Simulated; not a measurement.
# K2Sc2S4I, PBEsol: a self-consistent calculation at fixed positions

Program: an electronic-structure code (development build), plane waves with its own PAW datasets. The cell is a crystal's, with a point defect. It was generated, and needn't be a real material.

## Input

Lengths are in Å, energies in eV and positions fractional. Keys for the starting density, mixing and convergence are left out.

```yaml
crystal:
  lattice:
    - [6.206191, 3.524261, 0.08349]
    - [-2.09912, 3.576898, -0.021798]
    - [0.115213, -2.365898, 7.700821]
  atoms:
    - { symbol: K, position: [0.992341, 0.970405, 0.962603] }
    - { symbol: K, position: [0.523478, 0.587006, 0.017722] }
    - { symbol: Sc, position: [0.240561, 0.697829, 0.464606] }
    - { symbol: Sc, position: [0.758852, 0.307272, 0.536752] }
    - { symbol: S, position: [0.124927, 0.422343, 0.723264] }
    - { symbol: S, position: [0.615378, 0.938854, 0.691504] }
    - { symbol: S, position: [0.371269, 0.123308, 0.281089] }
    - { symbol: S, position: [0.895113, 0.603477, 0.295748] }
    - { symbol: I, position: [0.036725, 0.132258, 0.361029] }
kpoints:
  mp_grid: { grid: [3, 5, 3], shift: [0.0, 0.0, 0.5] }
magnetization:
  spin_polarized: false
scf:
  occupations: { method: fermi_dirac }
  lower_state_search: "off"
hamiltonian:
  pseudopotentials: { kind: paw }
  xc: pbesol
basis:
  ecutwfc: 420
```

## Result

- Free energy: -18232.2770 eV per cell, -2025.8086 eV per atom (its zero depends on the PAW datasets)
- Energy extrapolated to zero smearing: -18232.2383 eV per cell
- Valence electrons: 81
- k-points at the start of the run: 23
- Spin: not polarised

Electrons near each atom are the smooth valence density's integral over a sphere (radii in Å: K 1.40, Sc 1.40, S 1.32, I 1.40). The spheres may overlap, only waves up to 11 Å⁻¹ are summed, and the values aren't ionic charges.

| Atom | Electrons |
|---|---|
| K 1 | 7.90 |
| K 2 | 7.83 |
| Sc 3 | 9.69 |
| Sc 4 | 9.52 |
| S 5 | 5.27 |
| S 6 | 5.27 |
| S 7 | 5.34 |
| S 8 | 5.66 |
| I 9 | 15.73 |

Long-wave Fourier components of the smooth valence density, as its integral over the cell times exp(-iG·r), in electrons:

| h k l | d, Å | Re | Im |
|---|---|---|---|
| 0 0 1 | 7.702 | -18.8 | -10.8 |
| 1 0 0 | 7.076 | 16.3 | -2.88 |
| 1 0 -1 | 5.585 | -2.98 | 11.2 |
| 1 0 1 | 4.903 | -15.7 | -5.42 |
| 0 1 -1 | 4.015 | 3.67 | 14.0 |
| 0 1 0 | 3.994 | 3.89 | -5.45 |
| 0 0 2 | 3.851 | 9.74 | 12.9 |
| 1 0 -2 | 3.583 | -11.6 | -13.9 |
| 1 -1 0 | 3.553 | 3.42 | 7.41 |
| 2 0 0 | 3.538 | 8.53 | -6.45 |
| 1 1 -1 | 3.520 | 6.22 | 6.73 |
| 1 -1 1 | 3.464 | 12.8 | -10.5 |
| 1 1 0 | 3.408 | 15.4 | -10.2 |
| 2 0 -1 | 3.386 | 9.59 | 9.56 |

This state isn't known to be the ground state.
